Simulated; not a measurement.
# TlBiS2, r2SCAN: a self-consistent calculation at fixed positions

Program: an electronic-structure code (development build), plane waves with its own PAW datasets. The cell matches entry 2209681 of the Crystallography Open Database, at 1.012 times its volume per atom.

## Input

Lengths are in Å, energies in eV and positions fractional. Keys for the starting density, mixing and convergence are left out.

```yaml
crystal:
  lattice:
    - [2.060398, 3.568709, 0.0]
    - [-2.060398, 3.568709, 0.0]
    - [0.0, -2.37914, 7.32033]
  atoms:
    - { symbol: Tl, position: [0.5, 0.5, 0.5] }
    - { symbol: Bi, position: [0.0, 0.0, 0.0] }
    - { symbol: S, position: [0.2624, 0.2624, 0.7872] }
    - { symbol: S, position: [0.7376, 0.7376, 0.2128] }
kpoints:
  mp_grid: { grid: [5, 5, 3], shift: [0.5, 0.5, 0.5] }
magnetization:
  spin_polarized: false
scf:
  occupations: { method: fermi_dirac, width: 0.0266 }
  lower_state_search: "off"
hamiltonian:
  pseudopotentials: { kind: paw }
  xc: r2scan
basis:
  ecutwfc: 500
```

## Result

- Free energy: -25683.2374 eV per cell, -6420.8093 eV per atom (its zero depends on the PAW datasets)
- Energy extrapolated to zero smearing: -25683.2374 eV per cell
- Valence electrons: 40
- k-points at the start of the run: 24
- Spin: not polarised

Electrons near each atom are the smooth valence density's integral over a sphere (radii in Å: Tl 1.40, Bi 1.40, S 1.32). The spheres may overlap, only waves up to 11 Å⁻¹ are summed, and the values aren't ionic charges.

| Atom | Electrons |
|---|---|
| Tl 1 | 11.17 |
| Bi 2 | 12.59 |
| S 3 | 5.26 |
| S 4 | 5.26 |

Long-wave Fourier components of the smooth valence density, as its integral over the cell times exp(-iG·r), in electrons:

| h k l | d, Å | Re | Im |
|---|---|---|---|
| 0 0 1 | 7.320 | 4.10 | 0.00 |
| 0 0 2 | 3.660 | 11.4 | 0.00 |
| 0 1 0 | 3.522 | 0.49 | 0.00 |
| 1 0 0 | 3.522 | 0.49 | 0.00 |
| 1 1 -1 | 3.522 | 0.49 | 0.00 |
| 0 1 -1 | 3.394 | 10.3 | 0.00 |
| 1 0 -1 | 3.394 | 10.3 | 0.00 |
| 1 1 0 | 3.394 | 10.3 | 0.00 |
| 1 0 1 | 2.992 | 19.8 | 0.00 |
| 0 1 1 | 2.992 | 19.8 | 0.00 |
| 1 1 -2 | 2.992 | 19.8 | 0.00 |
| 0 1 -2 | 2.770 | -0.89 | 0.00 |
| 1 0 -2 | 2.770 | -0.89 | 0.00 |
| 1 1 1 | 2.770 | -0.90 | 0.00 |

This state isn't known to be the ground state.
